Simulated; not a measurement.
# Hg2S8Cd2, a composed functional: a self-consistent calculation at fixed positions

Program: an electronic-structure code (development build), plane waves with its own PAW datasets. The cell is a slab in vacuum. It was generated, and needn't be a real material.

## Input

Lengths are in Å, energies in eV and positions fractional. Keys for the starting density, mixing and convergence are left out.

```yaml
crystal:
  lattice:
    - [8.286872, 0.0, 0.0]
    - [-0.563131, -8.415013, 0.0]
    - [0.0, 0.0, 16.887654]
  atoms:
    - { symbol: Hg, position: [0.976607, 0.084013, 0.121199] }
    - { symbol: Hg, position: [0.810401, 0.182886, 0.378248] }
    - { symbol: S, position: [0.162892, 0.13759, 0.231229] }
    - { symbol: S, position: [0.038051, 0.247984, 0.457187] }
    - { symbol: S, position: [0.946893, 0.304404, 0.013352] }
    - { symbol: S, position: [0.84931, 0.385767, 0.257179] }
    - { symbol: S, position: [0.622151, 0.036341, 0.150706] }
    - { symbol: S, position: [0.519782, 0.200629, 0.417436] }
    - { symbol: S, position: [0.949701, 0.763988, 0.094363] }
    - { symbol: S, position: [0.867437, 0.923306, 0.331863] }
    - { symbol: Cd, position: [0.482302, 0.563219, 0.061128] }
    - { symbol: Cd, position: [0.371912, 0.703338, 0.289489] }
kpoints:
  mp_grid: { grid: [2, 2, 1], shift: [0.5, 0.5, 0.0] }
magnetization:
  spin_polarized: false
scf:
  occupations: { method: fermi_dirac, width: 0.0736 }
  lower_state_search: "off"
hamiltonian:
  pseudopotentials: { kind: paw }
  xc: { exchange: pbe, correlation: lda }
basis:
  ecutwfc: 420
```

## Result

- Free energy: -51771.8139 eV per cell, -4314.3178 eV per atom (its zero depends on the PAW datasets)
- Energy extrapolated to zero smearing: -51771.4118 eV per cell
- Valence electrons: 128
- k-points at the start of the run: 2
- Spin: not polarised

Electrons near each atom are the smooth valence density's integral over a sphere (radii in Å: Hg 1.40, S 1.32, Cd 1.40). The spheres may overlap, only waves up to 11 Å⁻¹ are summed, and the values aren't ionic charges.

| Atom | Electrons |
|---|---|
| Hg 1 | 18.46 |
| Hg 2 | 18.66 |
| S 3 | 4.92 |
| S 4 | 5.00 |
| S 5 | 4.87 |
| S 6 | 4.84 |
| S 7 | 4.79 |
| S 8 | 4.91 |
| S 9 | 4.84 |
| S 10 | 4.95 |
| Cd 11 | 18.49 |
| Cd 12 | 18.48 |

Long-wave Fourier components of the smooth valence density, as its integral over the cell times exp(-iG·r), in electrons:

| h k l | d, Å | Re | Im |
|---|---|---|---|
| 0 0 1 | 16.888 | 14.4 | -83.2 |
| 0 0 2 | 8.444 | -1.69 | -3.92 |
| 0 1 0 | 8.415 | 10.9 | -17.8 |
| 1 0 0 | 8.268 | 9.57 | 14.8 |
| 0 1 1 | 7.532 | -15.7 | 1.18 |
| 0 1 -1 | 7.532 | -4.23 | 27.3 |
| 1 0 1 | 7.426 | 6.48 | -11.3 |
| 1 0 -1 | 7.426 | -7.79 | -0.06 |
| 1 -1 0 | 6.105 | 6.73 | 49.4 |
| 0 1 2 | 5.960 | 0.52 | -14.0 |
| 0 1 -2 | 5.960 | -20.5 | -14.6 |
| 1 0 2 | 5.908 | -7.00 | 3.90 |
| 1 0 -2 | 5.908 | 9.57 | 14.5 |
| 1 -1 1 | 5.741 | 62.5 | 3.94 |

This state isn't known to be the ground state.
